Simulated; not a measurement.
# PSc, PBE: a self-consistent calculation at fixed positions

Program: an electronic-structure code (development build), plane waves with its own PAW datasets. The cell is a slab in vacuum. It was generated, and needn't be a real material.

## Input

Lengths are in Å, energies in eV and positions fractional. Keys for the starting density, mixing and convergence are left out.

```yaml
crystal:
  lattice:
    - [3.830495, 0.0, 0.0]
    - [1.952792, -3.297047, 0.0]
    - [0.0, 0.0, 17.37443068]
  atoms:
    - { symbol: P, position: [0.575693, 0.586422, 0.45074254] }
    - { symbol: Sc, position: [0.2344, 0.237148, 0.54925746] }
kpoints:
  mp_grid: { grid: [6, 6, 1], shift: [0.5, 0.5, 0.0] }
magnetization:
  spin_polarized: false
scf:
  occupations: { method: fermi_dirac }
hamiltonian:
  pseudopotentials: { kind: paw }
  xc: pbe
basis:
  ecutwfc: 420
efield:
  axis: 3
  dipole_correction: true
```

## Result

- Free energy: -2890.5533 eV per cell, -1445.2767 eV per atom (its zero depends on the PAW datasets)
- Energy extrapolated to zero smearing: -2890.5072 eV per cell
- Valence electrons: 16
- k-points at the start of the run: 18
- Spin: not polarised

Electrons near each atom are the smooth valence density's integral over a sphere (radii in Å: P 1.39, Sc 1.40). The spheres may overlap, only waves up to 11 Å⁻¹ are summed, and the values aren't ionic charges.

| Atom | Electrons |
|---|---|
| P 1 | 4.09 |
| Sc 2 | 9.33 |

Long-wave Fourier components of the smooth valence density, as the integral over the cell of the density times exp(-iG·r), in electrons:

| h k l | d, Å | Re | Im |
|---|---|---|---|
| 0 0 1 | 17.374 | -14.9 | 1.73 |
| 0 0 2 | 8.687 | 11.9 | -3.15 |
| 0 0 3 | 5.792 | -7.91 | 4.13 |
| 0 0 4 | 4.344 | 3.93 | -4.70 |
| 0 0 5 | 3.475 | -0.54 | 4.81 |
| 1 1 0 | 3.329 | -5.52 | -3.06 |
| 0 1 0 | 3.297 | -1.29 | -5.58 |
| 1 0 0 | 3.296 | -1.25 | -5.70 |
| 1 1 1 | 3.269 | 5.10 | 0.58 |
| 1 1 -1 | 3.269 | 5.35 | 5.13 |
| 0 1 1 | 3.239 | 3.46 | 5.91 |
| 0 1 -1 | 3.239 | -1.09 | 4.65 |
| 1 0 1 | 3.238 | 3.38 | 6.07 |
| 1 0 -1 | 3.238 | -1.09 | 4.71 |

This state isn't known to be the ground state.
